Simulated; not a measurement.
# F6Zn2Se, PBE: a self-consistent calculation at fixed positions

Program: an electronic-structure code (development build), plane waves with its own PAW datasets. The cell is a crystal's, with a point defect. It was generated, and needn't be a real material.

## Input

Lengths are in Å, energies in eV and positions fractional. Keys for the starting density, mixing and convergence are left out.

```yaml
crystal:
  lattice:
    - [6.400358, 0.013553, 0.107535]
    - [-3.188442, 5.138499, -0.060306]
    - [0.061386, -0.00431, 3.50109]
  atoms:
    - { symbol: F, position: [0.377141, 0.297854, 0.251504] }
    - { symbol: F, position: [0.093861, 0.371913, 0.75441] }
    - { symbol: F, position: [0.6895, 0.082035, 0.241123] }
    - { symbol: F, position: [0.594868, 0.671948, 0.751552] }
    - { symbol: F, position: [0.929549, 0.629784, 0.274337] }
    - { symbol: F, position: [0.305882, 0.914914, 0.73963] }
    - { symbol: Zn, position: [0.342524, 0.671632, 0.230099] }
    - { symbol: Zn, position: [0.657087, 0.340227, 0.719886] }
    - { symbol: Se, position: [0.955633, 0.98328, 0.410978] }
kpoints:
  mp_grid: { grid: [4, 4, 5], shift: [0.5, 0.0, 0.5] }
magnetization:
  spin_polarized: false
scf:
  occupations: { method: methfessel_paxton, width: 0.146 }
  lower_state_search: "off"
hamiltonian:
  pseudopotentials: { kind: paw }
  xc: pbe
basis:
  ecutwfc: 420
```

## Result

- Free energy: -16953.7264 eV per cell, -1883.7474 eV per atom (its zero depends on the PAW datasets)
- Energy extrapolated to zero smearing: -16953.7254 eV per cell
- Valence electrons: 82
- k-points at the start of the run: 40
- Spin: not polarised

Electrons near each atom are the smooth valence density's integral over a sphere (radii in Å: F 0.96, Zn 1.40, Se 1.40). The spheres may overlap, only waves up to 11 Å⁻¹ are summed, and the values aren't ionic charges.

| Atom | Electrons |
|---|---|
| F 1 | 6.60 |
| F 2 | 6.61 |
| F 3 | 6.62 |
| F 4 | 6.62 |
| F 5 | 6.62 |
| F 6 | 6.61 |
| Zn 7 | 10.62 |
| Zn 8 | 10.60 |
| Se 9 | 14.41 |

Long-wave Fourier components of the smooth valence density, as its integral over the cell times exp(-iG·r), in electrons:

| h k l | d, Å | Re | Im |
|---|---|---|---|
| 1 0 0 | 5.444 | -1.62 | 1.82 |
| 1 -1 0 | 5.422 | 2.64 | 2.10 |
| 0 1 0 | 5.145 | 0.53 | 1.47 |
| 0 0 1 | 3.500 | -11.0 | -5.94 |
| 2 -1 0 | 3.199 | 15.5 | 4.23 |
| 1 1 0 | 3.029 | 14.9 | 3.70 |
| 1 -2 0 | 3.017 | 11.7 | 2.30 |
| 1 -1 1 | 2.982 | -1.40 | -1.91 |
| 1 0 1 | 2.982 | -12.3 | -10.4 |
| 1 0 -1 | 2.907 | -5.21 | 1.66 |
| 1 -1 -1 | 2.900 | -15.0 | 6.27 |
| 0 1 -1 | 2.897 | -14.8 | 7.30 |
| 0 1 1 | 2.890 | -0.93 | -6.63 |
| 2 0 0 | 2.722 | 1.95 | 4.73 |

This state isn't known to be the ground state.
